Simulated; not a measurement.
# LaO6Ba2Ru, ωPBEh: a self-consistent calculation at fixed positions

Program: an electronic-structure code (development build), plane waves with its own PAW datasets. The cell matches entry 1534851 of the Crystallography Open Database, at 1.035 times its volume per atom.

## Input

Lengths are in Å, energies in eV and positions fractional. Keys for the starting density, mixing and convergence are left out.

```yaml
crystal:
  lattice:
    - [3.023215, 3.074793, 4.317649]
    - [3.026422, -3.053713, 4.317649]
    - [6.099373, 0.0, 0.0]
  atoms:
    - { symbol: La, position: [0.5, 0.5, 0.0] }
    - { symbol: O, position: [0.207, 0.749, 0.296] }
    - { symbol: O, position: [0.793, 0.251, 0.704] }
    - { symbol: O, position: [0.803, 0.247, 0.236] }
    - { symbol: O, position: [0.197, 0.753, 0.764] }
    - { symbol: Ba, position: [0.752, 0.74, 0.258] }
    - { symbol: Ba, position: [0.248, 0.26, 0.742] }
    - { symbol: Ru, position: [0.0, 0.0, 0.5] }
    - { symbol: O, position: [0.262, 0.188, 0.278] }
    - { symbol: O, position: [0.738, 0.812, 0.722] }
kpoints:
  mp_grid: { grid: [2, 2, 2], shift: [0, 0, 0] }
magnetization:
  spin_polarized: false
scf:
  occupations: { method: fermi_dirac, width: 0.0511 }
hamiltonian:
  pseudopotentials: { kind: paw }
  xc: wpbeh
basis:
  ecutwfc: 420
```

## Result

The hybrid ran on the mesh above. Its free energy and density were then corrected to a 4×4×4 mesh, by adding the change that a PBE run showed between the two meshes.

- Free energy: -27440.9393 eV per cell, -2744.0939 eV per atom (its zero depends on the PAW datasets)
- Valence electrons: 83
- k-points at the start of the run: 8
- Spin: not polarised

Electrons near each atom are the smooth valence density's integral over a sphere (radii in Å: La 1.40, O 0.95, Ba 1.40, Ru 1.40). The spheres may overlap, only waves up to 11 Å⁻¹ are summed, and the values aren't ionic charges.

| Atom | Electrons |
|---|---|
| La 1 | 8.35 |
| O 2 | 5.69 |
| O 3 | 5.69 |
| O 4 | 5.68 |
| O 5 | 5.68 |
| Ba 6 | 7.31 |
| Ba 7 | 7.31 |
| Ru 8 | 15.64 |
| O 9 | 5.68 |
| O 10 | 5.68 |

Long-wave Fourier components of the smooth valence density, as the integral over the cell of the density times exp(-iG·r), in electrons:

| h k l | d, Å | Re | Im |
|---|---|---|---|
| 1 0 0 | 5.003 | 11.5 | 0.00 |
| 0 0 1 | 4.995 | -10.3 | 0.00 |
| 0 1 0 | 4.992 | 9.05 | 0.00 |
| 1 1 1 | 4.968 | -9.67 | 0.00 |
| 0 1 1 | 4.324 | -17.9 | 0.00 |
| 1 0 1 | 4.322 | -17.8 | 0.00 |
| 1 1 0 | 4.318 | 17.7 | 0.00 |
| 1 0 -1 | 3.064 | -12.2 | 0.00 |
| 1 -1 0 | 3.064 | 11.3 | 0.00 |
| 0 1 -1 | 3.058 | -12.5 | 0.00 |
| 2 1 1 | 3.051 | -12.6 | 0.00 |
| 1 1 2 | 3.050 | 11.9 | 0.00 |
| 1 2 1 | 3.046 | -12.5 | 0.00 |
| 1 -1 -1 | 2.614 | -1.68 | 0.00 |

This state isn't known to be the ground state.
